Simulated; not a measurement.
# Se8Al4Li4, a composed functional: a self-consistent calculation at fixed positions

Program: an electronic-structure code (development build), plane waves with its own PAW datasets. The cell is a known structure type with other elements put in, at an estimated volume, with no exact symmetry. It was generated, and needn't be a real material.

## Input

Lengths are in Å, energies in eV and positions fractional. Keys for the starting density, mixing and convergence are left out.

```yaml
crystal:
  lattice:
    - [6.5984379, -0.0749093, -0.2231257]
    - [-0.09075213, 8.34325898, -0.25202657]
    - [-0.21334034, -0.19890673, 6.47246717]
  atoms:
    - { symbol: Se, position: [0.040834, 0.095074, 0.639507] }
    - { symbol: Se, position: [0.930547, 0.883487, 0.115394] }
    - { symbol: Se, position: [0.368046, 0.635933, 0.139293] }
    - { symbol: Se, position: [0.538429, 0.380091, 0.670934] }
    - { symbol: Se, position: [0.436784, 0.154468, 0.126774] }
    - { symbol: Se, position: [0.597861, 0.876632, 0.589481] }
    - { symbol: Se, position: [0.087823, 0.652943, 0.622602] }
    - { symbol: Se, position: [0.91294, 0.366977, 0.094408] }
    - { symbol: Al, position: [0.063594, 0.170033, 0.012537] }
    - { symbol: Al, position: [0.916623, 0.899621, 0.531197] }
    - { symbol: Al, position: [0.444292, 0.6091, 0.514429] }
    - { symbol: Al, position: [0.559521, 0.373544, 0.977741] }
    - { symbol: Li, position: [0.057725, 0.62505, 0.052972] }
    - { symbol: Li, position: [0.923211, 0.383473, 0.485223] }
    - { symbol: Li, position: [0.412197, 0.116487, 0.52167] }
    - { symbol: Li, position: [0.586756, 0.872894, 0.024807] }
kpoints:
  mp_grid: { grid: [3, 2, 3], shift: [0.0, 0.0, 0.0] }
magnetization:
  spin_polarized: false
scf:
  occupations: { method: gaussian, width: 0.1621 }
  lower_state_search: "off"
hamiltonian:
  pseudopotentials: { kind: paw }
  xc: { exchange: rpbe, correlation: lda }
basis:
  ecutwfc: 420
```

## Result

- Free energy: -47165.8235 eV per cell, -2947.8640 eV per atom (its zero depends on the PAW datasets)
- Energy extrapolated to zero smearing: -47165.8235 eV per cell
- Valence electrons: 152
- k-points at the start of the run: 10
- Spin: not polarised

Electrons near each atom are the smooth valence density's integral over a sphere (radii in Å: Se 1.40, Al 1.40, Li 1.40). The spheres may overlap, only waves up to 11 Å⁻¹ are summed, and the values aren't ionic charges.

| Atom | Electrons |
|---|---|
| Se 1 | 15.55 |
| Se 2 | 15.16 |
| Se 3 | 15.20 |
| Se 4 | 15.53 |
| Se 5 | 15.24 |
| Se 6 | 15.36 |
| Se 7 | 15.21 |
| Se 8 | 15.52 |
| Al 9 | 2.54 |
| Al 10 | 3.19 |
| Al 11 | 2.17 |
| Al 12 | 2.78 |
| Li 13 | 3.33 |
| Li 14 | 2.60 |
| Li 15 | 2.80 |
| Li 16 | 2.79 |

Long-wave Fourier components of the smooth valence density, as the integral over the cell of the density times exp(-iG·r), in electrons:

| h k l | d, Å | Re | Im |
|---|---|---|---|
| 0 1 0 | 8.330 | 2.99 | 1.54 |
| 1 0 0 | 6.586 | 3.10 | -1.64 |
| 0 0 1 | 6.452 | 3.45 | 2.04 |
| 0 1 -1 | 5.261 | -8.15 | -8.01 |
| 1 -1 0 | 5.231 | -0.28 | 1.72 |
| 1 1 0 | 5.104 | 9.16 | 14.4 |
| 0 1 1 | 4.954 | -3.71 | -7.62 |
| 1 0 -1 | 4.774 | 6.39 | -1.53 |
| 1 0 1 | 4.460 | 0.04 | 0.56 |
| 1 1 -1 | 4.192 | 2.98 | -5.28 |
| 0 2 0 | 4.165 | -4.65 | 2.74 |
| 1 -1 -1 | 4.093 | -8.41 | -12.3 |
| 1 -1 1 | 4.034 | -0.40 | 5.29 |
| 1 1 1 | 3.837 | 2.32 | 6.02 |

This state isn't known to be the ground state.
